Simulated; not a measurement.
# Pb2Sb2F4Cl2, PBE: a self-consistent calculation at fixed positions

Program: an electronic-structure code (development build), plane waves with its own PAW datasets. The cell is a known structure type with other elements put in, at an estimated volume. It was generated, and needn't be a real material.

## Input

Lengths are in Å, energies in eV and positions fractional. Keys for the starting density, mixing and convergence are left out.

```yaml
crystal:
  lattice:
    - [5.64366, 0.0, 0.0]
    - [2.82183, -6.16693, 0.0]
    - [0.0, 0.0, -5.487535]
  atoms:
    - { symbol: Pb, position: [0.3812, 0.2376, 0.75] }
    - { symbol: Pb, position: [0.6188, 0.7624, 0.25] }
    - { symbol: Sb, position: [0.0795, 0.841, 0.75] }
    - { symbol: Sb, position: [0.9205, 0.159, 0.25] }
    - { symbol: F, position: [0.2183, 0.0, 0.0] }
    - { symbol: F, position: [0.7817, 0.0, 0.5] }
    - { symbol: F, position: [0.7817, 0.0, 0.0] }
    - { symbol: F, position: [0.2183, 0.0, 0.5] }
    - { symbol: Cl, position: [0.7458, 0.5084, 0.75] }
    - { symbol: Cl, position: [0.2542, 0.4916, 0.25] }
kpoints:
  mp_grid: { grid: [4, 3, 4], shift: [0.5, 0.5, 0.0] }
magnetization:
  spin_polarized: false
scf:
  occupations: { method: gaussian, width: 0.2619 }
  lower_state_search: "off"
hamiltonian:
  pseudopotentials: { kind: paw }
  xc: pbe
basis:
  ecutwfc: 420
```

## Result

- Free energy: -42170.7780 eV per cell, -4217.0778 eV per atom (its zero depends on the PAW datasets)
- Energy extrapolated to zero smearing: -42170.7022 eV per cell
- Valence electrons: 100
- k-points at the start of the run: 18
- Spin: not polarised

Electrons near each atom are the smooth valence density's integral over a sphere (radii in Å: Pb 1.40, Sb 1.40, F 0.96, Cl 1.28). The spheres may overlap, only waves up to 11 Å⁻¹ are summed, and the values aren't ionic charges.

| Atom | Electrons |
|---|---|
| Pb 1 | 11.85 |
| Pb 2 | 11.85 |
| Sb 3 | 13.21 |
| Sb 4 | 13.21 |
| F 5 | 6.78 |
| F 6 | 6.78 |
| F 7 | 6.78 |
| F 8 | 6.78 |
| Cl 9 | 6.14 |
| Cl 10 | 6.14 |

Long-wave Fourier components of the smooth valence density, as its integral over the cell times exp(-iG·r), in electrons:

| h k l | d, Å | Re | Im |
|---|---|---|---|
| 0 1 0 | 6.167 | 29.7 | 0.00 |
| 1 0 0 | 5.132 | 9.83 | 0.00 |
| 1 1 0 | 5.132 | 9.83 | 0.00 |
| 0 1 1 | 4.099 | 0.32 | 0.00 |
| 0 1 -1 | 4.099 | -0.32 | 0.00 |
| 1 0 1 | 3.748 | 13.1 | 0.00 |
| 1 0 -1 | 3.748 | -13.1 | 0.00 |
| 1 1 1 | 3.748 | -13.1 | 0.00 |
| 1 1 -1 | 3.748 | 13.1 | 0.00 |
| 1 2 0 | 3.323 | 16.4 | 0.00 |
| 1 -1 0 | 3.323 | 16.4 | 0.00 |
| 0 2 0 | 3.083 | 6.58 | 0.00 |
| 1 2 1 | 2.842 | -34.3 | 0.00 |
| 1 2 -1 | 2.842 | 34.3 | 0.00 |

This state isn't known to be the ground state.
